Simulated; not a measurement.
# F6KVRb2, a composed functional: a self-consistent calculation at fixed positions

Program: an electronic-structure code (development build), plane waves with its own PAW datasets. The cell is a known structure type with other elements put in, then strained and with its atoms displaced. It was generated, and needn't be a real material.

## Input

Lengths are in Å, energies in eV and positions fractional. Keys for the starting density, mixing and convergence are left out.

```yaml
crystal:
  lattice:
    - [0.143747, 4.506855, 4.641507]
    - [4.513858, 0.2118, 4.573454]
    - [4.678732, 4.603676, 0.046926]
  atoms:
    - { symbol: F, position: [0.777929, 0.204815, 0.22636] }
    - { symbol: F, position: [0.197516, 0.819204, 0.201342] }
    - { symbol: F, position: [0.214698, 0.77518, 0.813933] }
    - { symbol: F, position: [0.800629, 0.203503, 0.756394] }
    - { symbol: F, position: [0.231337, 0.165213, 0.815014] }
    - { symbol: F, position: [0.807646, 0.763897, 0.217237] }
    - { symbol: K, position: [0.505687, 0.503731, 0.497879] }
    - { symbol: V, position: [0.01333, 0.987557, 0.004492] }
    - { symbol: Rb, position: [0.255614, 0.217793, 0.260786] }
    - { symbol: Rb, position: [0.729527, 0.753275, 0.769136] }
kpoints:
  mp_grid: { grid: [4, 4, 4], shift: [0.5, 0.5, 0.5] }
magnetization:
  spin_polarized: false
scf:
  occupations: { method: fermi_dirac }
  lower_state_search: "off"
hamiltonian:
  pseudopotentials: { kind: paw }
  xc: { exchange: r2scan, correlation: pbe }
total_charge: -1
basis:
  ecutwfc: 500
```

## Result

- Free energy: -15876.7711 eV per cell, -1587.6771 eV per atom (its zero depends on the PAW datasets)
- Energy extrapolated to zero smearing: -15876.5724 eV per cell
- Valence electrons: 83
- k-points at the start of the run: 32
- Spin: not polarised

Electrons near each atom are the smooth valence density's integral over a sphere (radii in Å: F 0.96, K 1.40, V 1.40, Rb 1.40). The spheres may overlap, only waves up to 11 Å⁻¹ are summed, and the values aren't ionic charges.

| Atom | Electrons |
|---|---|
| F 1 | 6.77 |
| F 2 | 6.87 |
| F 3 | 6.82 |
| F 4 | 6.76 |
| F 5 | 6.82 |
| F 6 | 6.78 |
| K 7 | 7.91 |
| V 8 | 14.01 |
| Rb 9 | 7.48 |
| Rb 10 | 7.48 |

Long-wave Fourier components of the smooth valence density, as its integral over the cell times exp(-iG·r), in electrons:

| h k l | d, Å | Re | Im |
|---|---|---|---|
| 1 1 1 | 5.373 | 11.9 | -0.07 |
| 0 0 1 | 5.299 | 13.9 | -0.97 |
| 1 0 0 | 5.145 | 12.6 | -0.87 |
| 0 1 0 | 5.042 | 16.6 | 1.78 |
| 1 1 0 | 4.583 | 19.7 | -2.97 |
| 0 1 1 | 4.516 | 19.0 | 3.54 |
| 1 0 1 | 4.440 | 18.8 | -6.43 |
| 1 1 2 | 3.281 | 14.6 | -2.95 |
| 2 1 1 | 3.231 | 14.1 | -0.31 |
| 1 0 -1 | 3.226 | 14.3 | -2.25 |
| 1 2 1 | 3.207 | 14.5 | -1.23 |
| 0 1 -1 | 3.149 | 15.2 | 3.49 |
| 1 -1 0 | 3.063 | 13.4 | -5.84 |
| 2 2 1 | 2.785 | 0.64 | -0.31 |

This state isn't known to be the ground state.
